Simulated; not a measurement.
# I2Zn2O8H2, r2SCAN: a self-consistent calculation at fixed positions

Program: an electronic-structure code (development build), plane waves with its own PAW datasets. The cell is a slab in vacuum. It was generated, and needn't be a real material.

## Input

Lengths are in Å, energies in eV and positions fractional. Keys for the starting density, mixing and convergence are left out.

```yaml
crystal:
  lattice:
    - [4.787219, 0.0, 0.0]
    - [-0.09097, -6.341303, 0.0]
    - [0.0, 0.0, 22.33100609]
  atoms:
    - { symbol: I, position: [0.885593, 0.642646, 0.43523744] }
    - { symbol: I, position: [0.384291, 0.142914, 0.49002075] }
    - { symbol: Zn, position: [0.873787, 0.890888, 0.59183067] }
    - { symbol: Zn, position: [0.875148, 0.395403, 0.58968741] }
    - { symbol: O, position: [0.169856, 0.642476, 0.61936332] }
    - { symbol: O, position: [0.163227, 0.142381, 0.5616021] }
    - { symbol: O, position: [0.125258, 0.431578, 0.41518326] }
    - { symbol: O, position: [0.610764, 0.923909, 0.51085859] }
    - { symbol: O, position: [0.653106, 0.424888, 0.41633892] }
    - { symbol: O, position: [0.149176, 0.926752, 0.5089841] }
    - { symbol: O, position: [0.218783, 0.145143, 0.38063668] }
    - { symbol: O, position: [0.711516, 0.639381, 0.54641732] }
    - { symbol: H, position: [0.117324, 0.135475, 0.41943643] }
    - { symbol: H, position: [0.620089, 0.637474, 0.50479324] }
kpoints:
  mp_grid: { grid: [4, 3, 1], shift: [0.0, 0.0, 0.0] }
magnetization:
  spin_polarized: false
scf:
  occupations: { method: fermi_dirac }
  lower_state_search: "off"
hamiltonian:
  pseudopotentials: { kind: paw }
  xc: r2scan
efield:
  axis: 3
  dipole_correction: true
  amplitude: -0.27
basis:
  ecutwfc: 500
```

## Result

- Free energy: -26260.7983 eV per cell, -1875.7713 eV per atom (its zero depends on the PAW datasets)
- Energy extrapolated to zero smearing: -26260.6835 eV per cell
- Valence electrons: 108
- k-points at the start of the run: 7
- Spin: not polarised

Electrons near each atom are the smooth valence density's integral over a sphere (radii in Å: I 1.40, Zn 1.40, O 0.95, H 0.66). The spheres may overlap, only waves up to 11 Å⁻¹ are summed, and the values aren't ionic charges.

| Atom | Electrons |
|---|---|
| I 1 | 15.64 |
| I 2 | 15.85 |
| Zn 3 | 11.02 |
| Zn 4 | 11.02 |
| O 5 | 5.39 |
| O 6 | 5.68 |
| O 7 | 5.63 |
| O 8 | 5.74 |
| O 9 | 5.65 |
| O 10 | 5.74 |
| O 11 | 5.58 |
| O 12 | 5.79 |
| H 13 | 1.05 |
| H 14 | 0.95 |

Long-wave Fourier components of the smooth valence density, as its integral over the cell times exp(-iG·r), in electrons:

| h k l | d, Å | Re | Im |
|---|---|---|---|
| 0 0 1 | 22.331 | -96.1 | 3.40 |
| 0 0 2 | 11.165 | 65.4 | -5.14 |
| 0 0 3 | 7.444 | -27.5 | 4.48 |
| 0 1 0 | 6.341 | -0.70 | 0.53 |
| 0 1 1 | 6.100 | -6.73 | 3.41 |
| 0 1 -1 | 6.100 | 4.21 | -4.21 |
| 0 0 4 | 5.583 | -4.30 | -1.85 |
| 0 1 2 | 5.514 | 14.0 | -7.96 |
| 0 1 -2 | 5.514 | -0.94 | 8.09 |
| 0 1 3 | 4.827 | -18.0 | 12.6 |
| 0 1 -3 | 4.827 | -8.66 | -11.7 |
| 1 0 0 | 4.787 | 19.2 | 4.17 |
| 1 0 1 | 4.680 | -19.5 | 1.24 |
| 1 0 -1 | 4.680 | -10.1 | -9.53 |

This state isn't known to be the ground state.
